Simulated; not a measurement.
# Cd4Ce2, PBE: a self-consistent calculation at fixed positions

Program: an electronic-structure code (development build), plane waves with its own PAW datasets. The cell is a known structure type with other elements put in, at an estimated volume. It was generated, and needn't be a real material.

## Input

Lengths are in Å, energies in eV and positions fractional. Keys for the starting density, mixing and convergence are left out.

```yaml
crystal:
  lattice:
    - [2.50998927, 4.34743315, 0.0]
    - [-2.50998927, 4.34743315, 3.59994771]
    - [5.01997853, 0.0, 3.59994771]
  atoms:
    - { symbol: Cd, position: [0.26085, 0.40585, 0.07245] }
    - { symbol: Cd, position: [0.76085, 0.90585, 0.57245] }
    - { symbol: Cd, position: [0.23915, 0.09415, 0.42755] }
    - { symbol: Cd, position: [0.73915, 0.59415, 0.92755] }
    - { symbol: Ce, position: [0.0, 0.0, 0.0] }
    - { symbol: Ce, position: [0.5, 0.5, 0.5] }
kpoints:
  mp_grid: { grid: [5, 3, 3], shift: [0.5, 0.0, 0.0] }
magnetization:
  spin_polarized: true
scf:
  occupations: { method: fermi_dirac }
hamiltonian:
  pseudopotentials: { kind: paw }
  xc: pbe
basis:
  ecutwfc: 420
```

## Result

- Free energy: -46170.7030 eV per cell, -7695.1172 eV per atom (its zero depends on the PAW datasets)
- Energy extrapolated to zero smearing: -46170.4585 eV per cell
- Valence electrons: 104
- k-points at the start of the run: 23
- Spin: collinear
- Total spin moment of the cell: about 2.3 μB

Electrons near each atom are the smooth valence density's integral over a sphere (radii in Å: Cd 1.40, Ce 1.40). The spheres may overlap, only waves up to 11 Å⁻¹ are summed, and the values aren't ionic charges. The spin moments are the program's own, from other spheres that don't overlap.

| Atom | Electrons | Spin moment, μB |
|---|---|---|
| Cd 1 | 18.81 | 0.00 |
| Cd 2 | 18.81 | 0.00 |
| Cd 3 | 18.81 | 0.00 |
| Cd 4 | 18.81 | 0.00 |
| Ce 5 | 9.30 | 0.98 |
| Ce 6 | 9.30 | 0.98 |

Long-wave Fourier components of the smooth valence density, as its integral over the cell times exp(-iG·r), in electrons:

| h k l | d, Å | Re | Im |
|---|---|---|---|
| 1 0 1 | 4.347 | -18.1 | 0.00 |
| 1 1 0 | 4.347 | -18.1 | 0.00 |
| 0 1 -1 | 4.347 | -18.1 | 0.00 |
| 0 1 1 | 3.600 | -47.7 | 0.00 |
| 1 2 1 | 2.773 | 39.0 | 0.00 |
| 1 -1 0 | 2.773 | 39.0 | 0.00 |
| 1 0 -1 | 2.773 | 27.0 | 0.00 |
| 1 1 2 | 2.773 | 27.0 | 0.00 |
| 0 2 0 | 2.773 | 27.0 | 0.00 |
| 0 0 2 | 2.773 | 39.0 | 0.00 |
| 2 1 1 | 2.510 | 53.1 | 0.00 |
| 1 2 -1 | 2.510 | 53.1 | 0.00 |
| 1 -1 2 | 2.510 | 53.1 | 0.00 |
| 2 0 2 | 2.174 | -15.8 | 0.00 |

This state isn't known to be the ground state. An open f shell has many self-consistent states, and a run often ends in a higher one.
